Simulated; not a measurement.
# Sn2P2O6H2, r2SCAN: a self-consistent calculation at fixed positions

Program: an electronic-structure code (development build), plane waves with its own PAW datasets. The cell is a known structure type with other elements put in, at an estimated volume, with no exact symmetry. It was generated, and needn't be a real material.

## Input

Lengths are in Å, energies in eV and positions fractional. Keys for the starting density, mixing and convergence are left out.

```yaml
crystal:
  lattice:
    - [4.51640996, 0.04233324, 3.97184607]
    - [3.43063972, -6.40957499, -0.07506627]
    - [2.4133062, -0.00311388, -4.0713997]
  atoms:
    - { symbol: Sn, position: [0.76108, 0.271397, 0.827578] }
    - { symbol: Sn, position: [0.02781, 0.734313, 0.597248] }
    - { symbol: P, position: [0.35959, 0.282365, 0.256524] }
    - { symbol: P, position: [0.639645, 0.719104, 0.034212] }
    - { symbol: O, position: [0.596605, 0.162249, 0.180261] }
    - { symbol: O, position: [0.758436, 0.840314, 0.842568] }
    - { symbol: O, position: [0.151899, 0.432421, 0.967009] }
    - { symbol: O, position: [0.585086, 0.559891, 0.906718] }
    - { symbol: O, position: [0.407132, 0.389222, 0.485715] }
    - { symbol: O, position: [0.784581, 0.618287, 0.372625] }
    - { symbol: H, position: [0.272284, 0.144851, 0.375383] }
    - { symbol: H, position: [0.412692, 0.856262, 0.022124] }
kpoints:
  mp_grid: { grid: [4, 3, 4], shift: [0.0, 0.5, 0.5] }
magnetization:
  spin_polarized: false
scf:
  occupations: { method: fermi_dirac, width: 0.0398 }
  lower_state_search: "off"
hamiltonian:
  pseudopotentials: { kind: paw }
  xc: r2scan
basis:
  ecutwfc: 500
```

## Result

- Free energy: -17042.7789 eV per cell, -1420.2316 eV per atom (its zero depends on the PAW datasets)
- Energy extrapolated to zero smearing: -17042.7789 eV per cell
- Valence electrons: 76
- k-points at the start of the run: 24
- Spin: not polarised

Electrons near each atom are the smooth valence density's integral over a sphere (radii in Å: Sn 1.40, P 1.39, O 0.95, H 0.66). The spheres may overlap, only waves up to 11 Å⁻¹ are summed, and the values aren't ionic charges.

| Atom | Electrons |
|---|---|
| Sn 1 | 12.08 |
| Sn 2 | 12.04 |
| P 3 | 8.79 |
| P 4 | 8.77 |
| O 5 | 5.89 |
| O 6 | 5.90 |
| O 7 | 5.93 |
| O 8 | 5.93 |
| O 9 | 5.93 |
| O 10 | 5.93 |
| H 11 | 0.84 |
| H 12 | 0.81 |

Long-wave Fourier components of the smooth valence density, as its integral over the cell times exp(-iG·r), in electrons:

| h k l | d, Å | Re | Im |
|---|---|---|---|
| 0 1 0 | 6.429 | -16.1 | -0.07 |
| 1 0 0 | 5.398 | -2.52 | 17.3 |
| 1 1 0 | 5.342 | -1.71 | 16.9 |
| 0 0 1 | 4.375 | 4.99 | 10.3 |
| 0 1 1 | 4.372 | -5.01 | -10.7 |
| 1 0 -1 | 4.036 | 0.06 | -0.52 |
| 1 -1 0 | 3.492 | 3.01 | -9.57 |
| 1 2 0 | 3.447 | 1.49 | -9.13 |
| 1 -1 -1 | 3.431 | -1.37 | 20.3 |
| 1 1 -1 | 3.406 | 0.80 | -20.1 |
| 1 1 1 | 3.365 | -0.15 | 0.03 |
| 0 2 0 | 3.214 | -16.7 | 0.94 |
| 0 1 -1 | 3.154 | 4.98 | -5.42 |
| 0 2 1 | 3.150 | -5.76 | -4.66 |

This state isn't known to be the ground state.
